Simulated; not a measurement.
# Ag4Na2, r2SCAN: a self-consistent calculation at fixed positions

Program: an electronic-structure code (development build), plane waves with its own PAW datasets. The cell is a crystal's, with a point defect. It was generated, and needn't be a real material.

## Input

Lengths are in Å, energies in eV and positions fractional. Keys for the starting density, mixing and convergence are left out.

```yaml
crystal:
  lattice:
    - [0.018123, 3.933884, 3.934705]
    - [3.965489, -0.002512, 3.95534]
    - [3.956504, 3.945534, 0.006473]
  atoms:
    - { symbol: Ag, position: [0.616768, 0.576637, 0.673663] }
    - { symbol: Na, position: [0.107236, 0.667349, 0.651961] }
    - { symbol: Ag, position: [0.665907, 0.629638, 0.082652] }
    - { symbol: Ag, position: [0.645259, 0.186257, 0.543674] }
    - { symbol: Na, position: [0.96903, 0.048785, 0.052068] }
    - { symbol: Ag, position: [0.239779, 0.297947, 0.181469] }
kpoints:
  mp_grid: { grid: [4, 4, 4], shift: [0.0, 0.5, 0.0] }
magnetization:
  spin_polarized: false
scf:
  occupations: { method: fermi_dirac }
  lower_state_search: "off"
hamiltonian:
  pseudopotentials: { kind: paw }
  xc: r2scan
basis:
  ecutwfc: 500
```

## Result

- Free energy: -33391.6283 eV per cell, -5565.2714 eV per atom (its zero depends on the PAW datasets)
- Energy extrapolated to zero smearing: -33391.6020 eV per cell
- Valence electrons: 94
- k-points at the start of the run: 32
- Spin: not polarised

Electrons near each atom are the smooth valence density's integral over a sphere (radii in Å: Ag 1.40, Na 1.40). The spheres may overlap, only waves up to 11 Å⁻¹ are summed, and the values aren't ionic charges.

| Atom | Electrons |
|---|---|
| Ag 1 | 18.16 |
| Na 2 | 8.57 |
| Ag 3 | 18.18 |
| Ag 4 | 18.17 |
| Na 5 | 8.35 |
| Ag 6 | 17.97 |

Long-wave Fourier components of the smooth valence density, as its integral over the cell times exp(-iG·r), in electrons:

| h k l | d, Å | Re | Im |
|---|---|---|---|
| 0 1 0 | 4.567 | -19.9 | -6.51 |
| 1 1 1 | 4.564 | -14.9 | -1.53 |
| 0 0 1 | 4.554 | 0.67 | -0.12 |
| 1 0 0 | 4.536 | -14.8 | 17.6 |
| 0 1 1 | 3.952 | -17.4 | 1.41 |
| 1 1 0 | 3.942 | 2.19 | -5.32 |
| 1 0 1 | 3.941 | -3.70 | -14.1 |
| 1 2 1 | 2.800 | 11.7 | -9.45 |
| 1 1 2 | 2.794 | 7.32 | 5.41 |
| 0 1 -1 | 2.792 | 12.7 | 11.1 |
| 1 -1 0 | 2.787 | 22.4 | -3.70 |
| 2 1 1 | 2.782 | 22.9 | -3.16 |
| 1 0 -1 | 2.781 | 20.9 | 0.20 |
| 1 2 2 | 2.387 | 30.6 | -27.9 |

This state isn't known to be the ground state.
